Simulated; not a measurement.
# CoTbO3, PBE: a self-consistent calculation at fixed positions

Program: an electronic-structure code (development build), plane waves with its own PAW datasets. The cell is a known structure type with other elements put in, then strained and with its atoms displaced. It was generated, and needn't be a real material.

## Input

Lengths are in Å, energies in eV and positions fractional. Keys for the starting density, mixing and convergence are left out.

```yaml
crystal:
  lattice:
    - [3.610317, 0.005553, 0.097099]
    - [0.005553, 3.601612, 0.047463]
    - [0.097099, 0.047463, 3.54455]
  atoms:
    - { symbol: Co, position: [0.443174, 0.46798, 0.519012] }
    - { symbol: Tb, position: [0.061148, 0.021803, 0.024525] }
    - { symbol: O, position: [0.560364, 0.533662, 0.987715] }
    - { symbol: O, position: [0.029141, 0.46393, 0.558769] }
    - { symbol: O, position: [0.513295, 0.966784, 0.455911] }
kpoints:
  mp_grid: { grid: [5, 5, 5], shift: [0.5, 0.0, 0.5] }
magnetization:
  spin_polarized: false
scf:
  occupations: { method: fermi_dirac }
  lower_state_search: "off"
hamiltonian:
  pseudopotentials: { kind: paw }
  xc: pbe
basis:
  ecutwfc: 420
```

## Result

- Free energy: -16766.7137 eV per cell, -3353.3427 eV per atom (its zero depends on the PAW datasets)
- Energy extrapolated to zero smearing: -16766.3402 eV per cell
- Valence electrons: 54
- k-points at the start of the run: 63
- Spin: not polarised

Electrons near each atom are the smooth valence density's integral over a sphere (radii in Å: Co 1.39, Tb 1.40, O 0.95). The spheres may overlap, only waves up to 11 Å⁻¹ are summed, and the values aren't ionic charges.

| Atom | Electrons |
|---|---|
| Co 1 | 19.86 |
| Tb 2 | 17.04 |
| O 3 | 5.78 |
| O 4 | 6.07 |
| O 5 | 5.81 |

Long-wave Fourier components of the smooth valence density, as the integral over the cell of the density times exp(-iG·r), in electrons:

| h k l | d, Å | Re | Im |
|---|---|---|---|
| 1 0 0 | 3.606 | -5.09 | -8.36 |
| 0 1 0 | 3.601 | -4.90 | -3.59 |
| 0 0 1 | 3.540 | -4.77 | 0.40 |
| 1 0 1 | 2.598 | 16.7 | 1.56 |
| 0 1 1 | 2.558 | 17.6 | -3.90 |
| 1 1 0 | 2.551 | 13.8 | -1.87 |
| 1 -1 0 | 2.546 | 17.5 | 1.40 |
| 0 1 -1 | 2.491 | 16.2 | 7.30 |
| 1 0 -1 | 2.460 | 15.8 | 2.52 |
| 1 1 1 | 2.128 | 6.41 | -11.0 |
| 1 -1 1 | 2.086 | 6.25 | -6.17 |
| 1 -1 -1 | 2.048 | 7.35 | -6.04 |
| 1 1 -1 | 2.015 | 8.04 | -10.0 |
| 2 0 0 | 1.803 | 18.2 | -1.98 |

This state isn't known to be the ground state. Spin polarisation was switched off, and a magnetic state may lie much lower.
